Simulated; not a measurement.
# Na3F3O3Mo, a composed functional: a self-consistent calculation at fixed positions

Program: an electronic-structure code (development build), plane waves with its own PAW datasets. The cell is strained, with displaced atoms. It was generated, and needn't be a real material.

## Input

Lengths are in Å, energies in eV and positions fractional. Keys for the starting density, mixing and convergence are left out.

```yaml
crystal:
  lattice:
    - [0.033594, -3.167864, 4.507134]
    - [2.664832, -1.732822, -4.514211]
    - [5.713007, -0.048377, 0.008789]
  atoms:
    - { symbol: Na, position: [0.205387, 0.437055, 0.332955] }
    - { symbol: F, position: [0.834686, 0.962616, 0.693484] }
    - { symbol: F, position: [0.352752, 0.16901, 0.686852] }
    - { symbol: F, position: [0.14977, 0.503933, 0.690386] }
    - { symbol: O, position: [0.252447, 0.150175, 0.174235] }
    - { symbol: O, position: [0.677754, 0.9512, 0.153429] }
    - { symbol: O, position: [0.916784, 0.617872, 0.130463] }
    - { symbol: Mo, position: [0.998099, 0.002435, 0.99494] }
    - { symbol: Na, position: [0.748871, 0.504963, 0.770154] }
    - { symbol: Na, position: [0.523344, 0.031437, 0.454177] }
kpoints:
  mp_grid: { grid: [4, 5, 4], shift: [0.0, 0.0, 0.0] }
magnetization:
  spin_polarized: false
scf:
  occupations: { method: fermi_dirac, width: 0.0283 }
  lower_state_search: "off"
hamiltonian:
  pseudopotentials: { kind: paw }
  xc: { exchange: pbe, correlation: pbe }
basis:
  ecutwfc: 420
```

## Result

- Free energy: -13550.6054 eV per cell, -1355.0605 eV per atom (its zero depends on the PAW datasets)
- Energy extrapolated to zero smearing: -13550.6054 eV per cell
- Valence electrons: 80
- k-points at the start of the run: 42
- Spin: not polarised

Electrons near each atom are the smooth valence density's integral over a sphere (radii in Å: Na 1.40, F 0.96, O 0.95, Mo 1.40). The spheres may overlap, only waves up to 11 Å⁻¹ are summed, and the values aren't ionic charges.

| Atom | Electrons |
|---|---|
| Na 1 | 8.52 |
| F 2 | 6.78 |
| F 3 | 6.75 |
| F 4 | 6.75 |
| O 5 | 5.68 |
| O 6 | 5.71 |
| O 7 | 5.85 |
| Mo 8 | 14.20 |
| Na 9 | 8.41 |
| Na 10 | 8.56 |

Long-wave Fourier components of the smooth valence density, as its integral over the cell times exp(-iG·r), in electrons:

| h k l | d, Å | Re | Im |
|---|---|---|---|
| 0 0 1 | 4.731 | 2.37 | 3.69 |
| 0 1 1 | 4.565 | 6.69 | 1.05 |
| 1 0 0 | 4.558 | 10.0 | -1.17 |
| 1 -1 0 | 4.514 | 8.68 | 0.65 |
| 0 1 0 | 3.997 | 9.54 | -7.16 |
| 1 0 1 | 3.989 | 8.28 | 9.59 |
| 1 -1 -1 | 3.939 | 7.44 | -9.71 |
| 0 1 2 | 2.854 | 18.9 | -3.88 |
| 1 0 -1 | 2.854 | 20.1 | 4.76 |
| 1 -1 1 | 2.851 | 19.6 | -3.73 |
| 1 1 1 | 2.797 | 14.2 | -0.11 |
| 1 -2 -1 | 2.760 | 13.3 | -1.81 |
| 2 -1 0 | 2.754 | 15.8 | 2.43 |
| 0 1 -1 | 2.450 | 2.44 | 8.05 |

This state isn't known to be the ground state.
